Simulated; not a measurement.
# Ir2Li2In4, PBE: a self-consistent calculation at fixed positions

Program: an electronic-structure code (development build), plane waves with its own PAW datasets. The cell is disordered. It was generated, and needn't be a real material.

## Input

Lengths are in Å, energies in eV and positions fractional. Keys for the starting density, mixing and convergence are left out.

```yaml
crystal:
  lattice:
    - [5.401354, 0.316004, 0.601648]
    - [1.248792, 5.540549, 0.786606]
    - [-0.367235, 0.337795, 4.859057]
  atoms:
    - { symbol: Ir, position: [0.473653, 0.654583, 0.473288] }
    - { symbol: Ir, position: [0.803973, 0.036665, 0.673541] }
    - { symbol: Li, position: [0.999394, 0.143228, 0.164859] }
    - { symbol: Li, position: [0.025142, 0.619538, 0.348209] }
    - { symbol: In, position: [0.675959, 0.576118, 0.982945] }
    - { symbol: In, position: [0.496978, 0.065979, 0.118809] }
    - { symbol: In, position: [0.276416, 0.099613, 0.62061] }
    - { symbol: In, position: [0.175576, 0.498191, 0.869211] }
kpoints:
  mp_grid: { grid: [4, 4, 4], shift: [0.0, 0.5, 0.5] }
magnetization:
  spin_polarized: false
scf:
  occupations: { method: gaussian, width: 0.056 }
  lower_state_search: "off"
hamiltonian:
  pseudopotentials: { kind: paw }
  xc: pbe
basis:
  ecutwfc: 420
```

## Result

- Free energy: -46668.9935 eV per cell, -5833.6242 eV per atom (its zero depends on the PAW datasets)
- Energy extrapolated to zero smearing: -46668.9892 eV per cell
- Valence electrons: 92
- k-points at the start of the run: 32
- Spin: not polarised

Electrons near each atom are the smooth valence density's integral over a sphere (radii in Å: Ir 1.40, Li 1.40, In 1.40). The spheres may overlap, only waves up to 11 Å⁻¹ are summed, and the values aren't ionic charges.

| Atom | Electrons |
|---|---|
| Ir 1 | 15.96 |
| Ir 2 | 15.78 |
| Li 3 | 3.03 |
| Li 4 | 2.92 |
| In 5 | 11.70 |
| In 6 | 11.78 |
| In 7 | 11.77 |
| In 8 | 11.76 |

Long-wave Fourier components of the smooth valence density, as its integral over the cell times exp(-iG·r), in electrons:

| h k l | d, Å | Re | Im |
|---|---|---|---|
| 0 1 0 | 5.399 | 3.85 | 2.55 |
| 1 0 0 | 5.214 | -16.7 | 0.07 |
| 0 0 1 | 4.798 | -2.87 | 14.5 |
| 1 1 0 | 4.436 | -4.36 | -2.63 |
| 0 1 1 | 3.966 | -5.95 | -1.40 |
| 1 0 -1 | 3.558 | 2.59 | -3.68 |
| 1 1 1 | 3.507 | -21.8 | 7.76 |
| 1 0 1 | 3.504 | 3.13 | 14.6 |
| 1 -1 0 | 3.308 | 4.58 | 13.0 |
| 0 1 -1 | 3.298 | -13.7 | -7.91 |
| 1 1 -1 | 3.054 | -4.63 | 2.70 |
| 1 -1 -1 | 2.894 | 2.05 | -14.5 |
| 1 2 0 | 2.737 | 2.74 | 15.7 |
| 0 2 0 | 2.699 | 21.9 | -32.6 |

This state isn't known to be the ground state.
